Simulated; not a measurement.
# Pd2Zn2, LDA: a self-consistent calculation at fixed positions

Program: an electronic-structure code (development build), plane waves with its own PAW datasets. The cell is a known structure type with other elements put in, at an estimated volume. It was generated, and needn't be a real material.

## Input

Lengths are in Å, energies in eV and positions fractional. Keys for the starting density, mixing and convergence are left out.

```yaml
crystal:
  lattice:
    - [1.77543546, 3.07514048, 0.0]
    - [-1.77543546, 3.07514048, 0.0]
    - [0.0, 0.0, 4.85060119]
  atoms:
    - { symbol: Pd, position: [0.0, 0.0, 0.0], spin: 1, spin_axis: [-0.00617, 0.96454, -0.26386] }
    - { symbol: Pd, position: [0.0, 0.0, 0.5], spin: 1, spin_axis: [0.84319, 0.22924, -0.48629] }
    - { symbol: Zn, position: [0.33333, 0.33334, 0.25] }
    - { symbol: Zn, position: [0.66666, 0.66667, 0.75] }
kpoints:
  mp_grid: { grid: [6, 6, 4], shift: [0.0, 0.0, 0.5] }
magnetization:
  noncollinear: true
  spin_orbit: false
scf:
  occupations: { method: fermi_dirac }
hamiltonian:
  pseudopotentials: { kind: paw }
  xc: lda
basis:
  ecutwfc: 420
```

## Result

- Free energy: -20181.2233 eV per cell, -5045.3058 eV per atom (its zero depends on the PAW datasets)
- Energy extrapolated to zero smearing: -20181.2080 eV per cell
- Valence electrons: 60
- k-points at the start of the run: 14
- Spin: spinor wavefunctions, with every site's spin moment under 0.01 μB

Electrons near each atom are the smooth valence density's integral over a sphere (radii in Å: Pd 1.40, Zn 1.40). The spheres may overlap, only waves up to 11 Å⁻¹ are summed, and the values aren't ionic charges.

| Atom | Electrons |
|---|---|
| Pd 1 | 17.96 |
| Pd 2 | 17.96 |
| Zn 3 | 12.10 |
| Zn 4 | 12.10 |

Long-wave Fourier components of the smooth valence density, as its integral over the cell times exp(-iG·r), in electrons:

| h k l | d, Å | Re | Im |
|---|---|---|---|
| 1 1 0 | 3.075 | 15.2 | 0.00 |
| 0 1 0 | 3.075 | 15.2 | 0.00 |
| 1 0 0 | 3.075 | 15.2 | 0.00 |
| 0 1 1 | 2.597 | -13.4 | 0.00 |
| 0 1 -1 | 2.597 | 13.4 | 0.00 |
| 1 0 1 | 2.597 | -13.4 | 0.00 |
| 1 0 -1 | 2.597 | 13.4 | 0.00 |
| 1 1 1 | 2.597 | 13.4 | 0.00 |
| 1 1 -1 | 2.597 | -13.4 | 0.00 |
| 0 0 2 | 2.425 | 4.23 | 0.00 |
| 0 1 2 | 1.904 | 19.8 | 0.00 |
| 0 1 -2 | 1.904 | 19.8 | 0.00 |
| 1 0 2 | 1.904 | 19.8 | 0.00 |
| 1 0 -2 | 1.904 | 19.8 | 0.00 |

This state isn't known to be the ground state.
